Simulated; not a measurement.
# Ti4P4, PBE: a self-consistent calculation at fixed positions

Program: an electronic-structure code (development build), plane waves with its own PAW datasets. The cell matches entry 9008969 of the Crystallography Open Database, at 1.036 times its volume per atom.

## Input

Lengths are in Å, energies in eV and positions fractional. Keys for the starting density, mixing and convergence are left out.

```yaml
crystal:
  lattice:
    - [3.554721, 0.0, 0.0]
    - [-1.77736, 3.078481, 0.0]
    - [0.0, 0.0, 11.889544]
  atoms:
    - { symbol: Ti, position: [0.33333, 0.66667, 0.125] }
    - { symbol: Ti, position: [0.66666, 0.33333, 0.625] }
    - { symbol: Ti, position: [0.33333, 0.66667, 0.375] }
    - { symbol: Ti, position: [0.66667, 0.33334, 0.875] }
    - { symbol: P, position: [0.0, 0.0, 0.0] }
    - { symbol: P, position: [0.0, 0.0, 0.5] }
    - { symbol: P, position: [0.66667, 0.33333, 0.25] }
    - { symbol: P, position: [0.33334, 0.66667, 0.75] }
kpoints:
  mp_grid: { grid: [6, 6, 2], shift: [0.0, 0.0, 0.5] }
magnetization:
  spin_polarized: false
scf:
  occupations: { method: fermi_dirac }
  lower_state_search: "off"
hamiltonian:
  pseudopotentials: { kind: paw }
  xc: pbe
basis:
  ecutwfc: 420
```

## Result

- Free energy: -13030.7921 eV per cell, -1628.8490 eV per atom (its zero depends on the PAW datasets)
- Energy extrapolated to zero smearing: -13030.7287 eV per cell
- Valence electrons: 68
- k-points at the start of the run: 7
- Spin: not polarised

Electrons near each atom are the smooth valence density's integral over a sphere (radii in Å: Ti 1.40, P 1.39). The spheres may overlap, only waves up to 11 Å⁻¹ are summed, and the values aren't ionic charges.

| Atom | Electrons |
|---|---|
| Ti 1 | 11.01 |
| Ti 2 | 11.01 |
| Ti 3 | 11.01 |
| Ti 4 | 11.01 |
| P 5 | 4.78 |
| P 6 | 4.78 |
| P 7 | 4.77 |
| P 8 | 4.77 |

Long-wave Fourier components of the smooth valence density, as its integral over the cell times exp(-iG·r), in electrons:

| h k l | d, Å | Re | Im |
|---|---|---|---|
| 0 0 2 | 5.945 | -0.05 | 0.00 |
| 0 1 0 | 3.079 | -12.9 | 0.00 |
| 1 0 0 | 3.079 | -12.9 | 0.00 |
| 1 -1 0 | 3.079 | -12.9 | 0.00 |
| 0 1 1 | 2.980 | 14.7 | 0.00 |
| 0 1 -1 | 2.980 | -14.7 | 0.00 |
| 1 0 1 | 2.980 | -14.7 | 0.00 |
| 1 0 -1 | 2.980 | 14.7 | 0.00 |
| 1 -1 1 | 2.980 | 14.7 | 0.00 |
| 1 -1 -1 | 2.980 | -14.7 | 0.00 |
| 0 0 4 | 2.972 | -21.6 | 0.00 |
| 0 1 2 | 2.734 | 4.31 | 0.00 |
| 0 1 -2 | 2.734 | 4.31 | 0.00 |
| 1 0 2 | 2.734 | 4.31 | 0.00 |

This state isn't known to be the ground state.
